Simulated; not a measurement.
# Fe8Dy4, a composed functional: a self-consistent calculation at fixed positions

Program: an electronic-structure code (development build), plane waves with its own PAW datasets. The cell is a known structure type with other elements put in, then strained and with its atoms displaced. It was generated, and needn't be a real material.

## Input

Lengths are in Å, energies in eV and positions fractional. Keys for the starting density, mixing and convergence are left out.

```yaml
crystal:
  lattice:
    - [5.13952, -0.112445, -0.022385]
    - [-2.66714, 4.556786, 0.033449]
    - [-0.036559, 0.041974, 8.767594]
  atoms:
    - { symbol: Fe, position: [0.990522, 0.992489, 0.99467] }
    - { symbol: Fe, position: [0.987138, 0.967265, 0.498563] }
    - { symbol: Dy, position: [0.358056, 0.658598, 0.046989] }
    - { symbol: Dy, position: [0.699565, 0.365238, 0.563239] }
    - { symbol: Dy, position: [0.33272, 0.637678, 0.436837] }
    - { symbol: Dy, position: [0.643021, 0.298942, 0.94604] }
    - { symbol: Fe, position: [0.84232, 0.695206, 0.248057] }
    - { symbol: Fe, position: [0.203785, 0.802431, 0.745094] }
    - { symbol: Fe, position: [0.390874, 0.208146, 0.262692] }
    - { symbol: Fe, position: [0.169357, 0.335348, 0.736571] }
    - { symbol: Fe, position: [0.855672, 0.158153, 0.274346] }
    - { symbol: Fe, position: [0.67863, 0.832245, 0.730206] }
kpoints:
  mp_grid: { grid: [4, 4, 2], shift: [0.0, 0.5, 0.5] }
magnetization:
  spin_polarized: false
scf:
  occupations: { method: gaussian, width: 0.0948 }
  lower_state_search: "off"
hamiltonian:
  pseudopotentials: { kind: paw }
  xc: { exchange: slater, correlation: lyp }
basis:
  ecutwfc: 420
```

## Result

- Free energy: -76345.6003 eV per cell, -6362.1334 eV per atom (its zero depends on the PAW datasets)
- Energy extrapolated to zero smearing: -76345.2682 eV per cell
- Valence electrons: 208
- k-points at the start of the run: 16
- Spin: not polarised

Electrons near each atom are the smooth valence density's integral over a sphere (radii in Å: Fe 1.40, Dy 1.40). The spheres may overlap, only waves up to 11 Å⁻¹ are summed, and the values aren't ionic charges.

| Atom | Electrons |
|---|---|
| Fe 1 | 15.52 |
| Fe 2 | 15.73 |
| Dy 3 | 18.02 |
| Dy 4 | 18.07 |
| Dy 5 | 18.07 |
| Dy 6 | 18.00 |
| Fe 7 | 15.70 |
| Fe 8 | 15.67 |
| Fe 9 | 15.62 |
| Fe 10 | 15.68 |
| Fe 11 | 15.67 |
| Fe 12 | 15.73 |

Long-wave Fourier components of the smooth valence density, as its integral over the cell times exp(-iG·r), in electrons:

| h k l | d, Å | Re | Im |
|---|---|---|---|
| 0 0 1 | 8.767 | -6.02 | 1.21 |
| 1 -1 0 | 4.546 | 12.9 | 6.31 |
| 0 1 0 | 4.497 | 3.27 | 3.11 |
| 0 0 2 | 4.383 | -5.42 | 1.71 |
| 1 0 0 | 4.379 | 4.51 | 4.08 |
| 1 -1 -1 | 4.056 | 4.28 | 7.37 |
| 0 1 1 | 4.017 | -1.80 | -2.65 |
| 1 -1 1 | 4.016 | -7.13 | -8.38 |
| 0 1 -1 | 3.986 | 11.0 | -0.72 |
| 1 0 -1 | 3.921 | -14.1 | -2.83 |
| 1 0 1 | 3.914 | 0.38 | -1.97 |
| 1 -1 -2 | 3.175 | -3.06 | 0.40 |
| 0 1 2 | 3.154 | -0.08 | 5.46 |
| 1 -1 2 | 3.137 | -5.63 | -4.30 |

This state isn't known to be the ground state.
